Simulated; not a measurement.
# Zn2Al4O8, RPBE: a self-consistent calculation at fixed positions

Program: an electronic-structure code (development build), plane waves with its own PAW datasets. The cell is strained, with displaced atoms. It was generated, and needn't be a real material.

## Input

Lengths are in Å, energies in eV and positions fractional. Keys for the starting density, mixing and convergence are left out.

```yaml
crystal:
  lattice:
    - [0.048699, 4.012266, 4.080387]
    - [4.045172, -0.084816, 4.213902]
    - [3.949183, 4.049793, 0.011172]
  atoms:
    - { symbol: Zn, position: [0.12732, 0.127669, 0.135123] }
    - { symbol: Zn, position: [0.86822, 0.881469, 0.885269] }
    - { symbol: Al, position: [0.496484, 0.512052, 0.497893] }
    - { symbol: Al, position: [0.001556, 0.485501, 0.505081] }
    - { symbol: Al, position: [0.498604, 0.510319, 0.986015] }
    - { symbol: Al, position: [0.502499, 0.003283, 0.502026] }
    - { symbol: O, position: [0.267067, 0.256621, 0.254319] }
    - { symbol: O, position: [0.291059, 0.732231, 0.732527] }
    - { symbol: O, position: [0.276859, 0.252236, 0.701267] }
    - { symbol: O, position: [0.723367, 0.293253, 0.73703] }
    - { symbol: O, position: [0.700851, 0.268941, 0.26175] }
    - { symbol: O, position: [0.739589, 0.725005, 0.735266] }
    - { symbol: O, position: [0.263708, 0.701948, 0.269355] }
    - { symbol: O, position: [0.733586, 0.742682, 0.293945] }
kpoints:
  mp_grid: { grid: [4, 4, 4], shift: [0.0, 0.0, 0.5] }
magnetization:
  spin_polarized: false
scf:
  occupations: { method: cold, width: 0.2687 }
  lower_state_search: "off"
hamiltonian:
  pseudopotentials: { kind: paw }
  xc: rpbe
basis:
  ecutwfc: 420
```

## Result

- Free energy: -13379.2991 eV per cell, -955.6642 eV per atom (its zero depends on the PAW datasets)
- Energy extrapolated to zero smearing: -13379.2991 eV per cell
- Valence electrons: 84
- k-points at the start of the run: 32
- Spin: not polarised

Electrons near each atom are the smooth valence density's integral over a sphere (radii in Å: Zn 1.40, Al 1.40, O 0.95). The spheres may overlap, only waves up to 11 Å⁻¹ are summed, and the values aren't ionic charges.

| Atom | Electrons |
|---|---|
| Zn 1 | 11.93 |
| Zn 2 | 11.81 |
| Al 3 | 3.94 |
| Al 4 | 3.65 |
| Al 5 | 3.87 |
| Al 6 | 3.84 |
| O 7 | 5.88 |
| O 8 | 5.90 |
| O 9 | 5.88 |
| O 10 | 5.89 |
| O 11 | 5.86 |
| O 12 | 5.88 |
| O 13 | 5.86 |
| O 14 | 5.88 |

Long-wave Fourier components of the smooth valence density, as the integral over the cell of the density times exp(-iG·r), in electrons:

| h k l | d, Å | Re | Im |
|---|---|---|---|
| 0 1 0 | 4.809 | 5.78 | -0.49 |
| 1 1 1 | 4.679 | -6.11 | 1.42 |
| 0 0 1 | 4.659 | 5.49 | -0.83 |
| 1 0 0 | 4.606 | 4.16 | 0.09 |
| 1 1 0 | 4.138 | -0.27 | 0.42 |
| 1 0 1 | 4.072 | -0.47 | -0.10 |
| 0 1 1 | 3.971 | 0.09 | -0.84 |
| 0 1 -1 | 2.946 | 17.8 | 0.42 |
| 1 2 1 | 2.917 | -17.6 | 2.70 |
| 2 1 1 | 2.861 | -17.4 | 1.66 |
| 1 -1 0 | 2.859 | 17.8 | -0.78 |
| 1 1 2 | 2.827 | -17.3 | 2.71 |
| 1 0 -1 | 2.816 | 17.6 | 1.70 |
| 1 2 0 | 2.531 | -10.5 | 0.56 |

This state isn't known to be the ground state.
